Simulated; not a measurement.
# Nb2Re4, a composed functional: a self-consistent calculation at fixed positions

Program: an electronic-structure code (development build), plane waves with its own PAW datasets. The cell is a known structure type with other elements put in, at an estimated volume. It was generated, and needn't be a real material.

## Input

Lengths are in Å, energies in eV and positions fractional. Keys for the starting density, mixing and convergence are left out.

```yaml
crystal:
  lattice:
    - [-2.287936, 2.492916, 3.411739]
    - [4.575872, 0.0, 0.0]
    - [2.287936, 2.492916, -3.411739]
  atoms:
    - { symbol: Nb, position: [0.3845, 0.1345, 0.1155] }
    - { symbol: Nb, position: [0.6155, 0.8655, 0.8845] }
    - { symbol: Re, position: [0.0, 0.0, 0.5] }
    - { symbol: Re, position: [0.0, 0.5, 0.5] }
    - { symbol: Re, position: [0.5, 0.5, 0.5] }
    - { symbol: Re, position: [0.0, 0.5, 0.0] }
kpoints:
  mp_grid: { grid: [5, 5, 5], shift: [0.5, 0.0, 0.5] }
magnetization:
  spin_polarized: false
scf:
  occupations: { method: fermi_dirac, width: 0.0138 }
  lower_state_search: "off"
hamiltonian:
  pseudopotentials: { kind: paw }
  xc: { exchange: b88, correlation: pbe }
basis:
  ecutwfc: 420
```

## Result

- Free energy: -52751.5636 eV per cell, -8791.9273 eV per atom (its zero depends on the PAW datasets)
- Energy extrapolated to zero smearing: -52751.5627 eV per cell
- Valence electrons: 86
- k-points at the start of the run: 27
- Spin: not polarised

Electrons near each atom are the smooth valence density's integral over a sphere (radii in Å: Nb 1.40, Re 1.40). The spheres may overlap, only waves up to 11 Å⁻¹ are summed, and the values aren't ionic charges.

| Atom | Electrons |
|---|---|
| Nb 1 | 11.95 |
| Nb 2 | 11.95 |
| Re 3 | 15.23 |
| Re 4 | 15.23 |
| Re 5 | 15.00 |
| Re 6 | 15.00 |

Long-wave Fourier components of the smooth valence density, as its integral over the cell times exp(-iG·r), in electrons:

| h k l | d, Å | Re | Im |
|---|---|---|---|
| 0 0 1 | 4.026 | -7.89 | 0.00 |
| 1 0 0 | 4.026 | 7.89 | 0.00 |
| 0 1 0 | 3.800 | -9.11 | 0.00 |
| 1 -1 -1 | 3.800 | -9.11 | 0.00 |
| 1 0 -1 | 3.412 | -1.88 | 0.00 |
| 1 0 1 | 2.493 | -10.8 | 0.00 |
| 0 1 -1 | 2.398 | 10.1 | 0.00 |
| 1 1 0 | 2.398 | -10.1 | 0.00 |
| 1 -1 -2 | 2.398 | 10.1 | 0.00 |
| 2 -1 -1 | 2.398 | -10.1 | 0.00 |
| 1 -2 -1 | 2.288 | 9.41 | 0.00 |
| 0 1 2 | 2.084 | -15.1 | 0.00 |
| 1 1 1 | 2.084 | -15.1 | 0.00 |
| 1 -1 1 | 2.084 | -15.1 | 0.00 |

This state isn't known to be the ground state.
